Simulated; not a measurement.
# Pt4Hg2Se6, r2SCAN: a self-consistent calculation at fixed positions

Program: an electronic-structure code (development build), plane waves with its own PAW datasets. The cell is strained, with displaced atoms. It was generated, and needn't be a real material.

## Input

Lengths are in Å, energies in eV and positions fractional. Keys for the starting density, mixing and convergence are left out.

```yaml
crystal:
  lattice:
    - [7.232009, 0.001276, 0.001335]
    - [0.001276, 7.232366, -0.00011]
    - [0.000962, -7.9e-05, 5.214515]
  atoms:
    - { symbol: Pt, position: [0.000454, 0.997911, 0.008768] }
    - { symbol: Pt, position: [0.498991, 0.001526, 0.002334] }
    - { symbol: Pt, position: [0.003242, 0.499052, 0.991143] }
    - { symbol: Pt, position: [0.507838, 0.512722, 0.990726] }
    - { symbol: Hg, position: [0.335451, 0.667746, 0.351592] }
    - { symbol: Hg, position: [0.670218, 0.336303, 0.661009] }
    - { symbol: Se, position: [0.815765, 0.184314, 0.259537] }
    - { symbol: Se, position: [0.814753, 0.642426, 0.251046] }
    - { symbol: Se, position: [0.37311, 0.180618, 0.260052] }
    - { symbol: Se, position: [0.190525, 0.823853, 0.764456] }
    - { symbol: Se, position: [0.639737, 0.822573, 0.751114] }
    - { symbol: Se, position: [0.182633, 0.350963, 0.739454] }
kpoints:
  mp_grid: { grid: [3, 3, 4], shift: [0.0, 0.0, 0.5] }
magnetization:
  spin_polarized: false
scf:
  occupations: { method: fermi_dirac }
  lower_state_search: "off"
hamiltonian:
  pseudopotentials: { kind: paw }
  xc: r2scan
basis:
  ecutwfc: 500
```

## Result

- Free energy: -110665.1546 eV per cell, -9222.0962 eV per atom (its zero depends on the PAW datasets)
- Energy extrapolated to zero smearing: -110665.0174 eV per cell
- Valence electrons: 208
- k-points at the start of the run: 18
- Spin: not polarised

Electrons near each atom are the smooth valence density's integral over a sphere (radii in Å: Pt 1.40, Hg 1.40, Se 1.40). The spheres may overlap, only waves up to 11 Å⁻¹ are summed, and the values aren't ionic charges.

| Atom | Electrons |
|---|---|
| Pt 1 | 17.06 |
| Pt 2 | 17.57 |
| Pt 3 | 17.35 |
| Pt 4 | 16.94 |
| Hg 5 | 18.61 |
| Hg 6 | 18.67 |
| Se 7 | 15.08 |
| Se 8 | 15.19 |
| Se 9 | 15.40 |
| Se 10 | 15.11 |
| Se 11 | 15.37 |
| Se 12 | 15.26 |

Long-wave Fourier components of the smooth valence density, as the integral over the cell of the density times exp(-iG·r), in electrons:

| h k l | d, Å | Re | Im |
|---|---|---|---|
| 0 1 0 | 7.232 | -11.1 | 0.66 |
| 1 0 0 | 7.232 | -14.6 | 1.32 |
| 0 0 1 | 5.215 | 39.8 | 1.37 |
| 1 1 0 | 5.115 | 7.73 | -3.22 |
| 1 -1 0 | 5.113 | -11.4 | -0.13 |
| 1 0 1 | 4.230 | 14.8 | 0.48 |
| 0 1 -1 | 4.230 | 13.3 | 5.17 |
| 0 1 1 | 4.230 | 5.28 | 1.37 |
| 1 0 -1 | 4.229 | 2.99 | 0.63 |
| 1 1 1 | 3.652 | -11.8 | -1.76 |
| 1 -1 1 | 3.651 | 1.82 | -1.55 |
| 1 1 -1 | 3.651 | -16.8 | -0.85 |
| 1 -1 -1 | 3.650 | 12.1 | -1.92 |
| 0 2 0 | 3.616 | -0.46 | -0.57 |

This state isn't known to be the ground state.
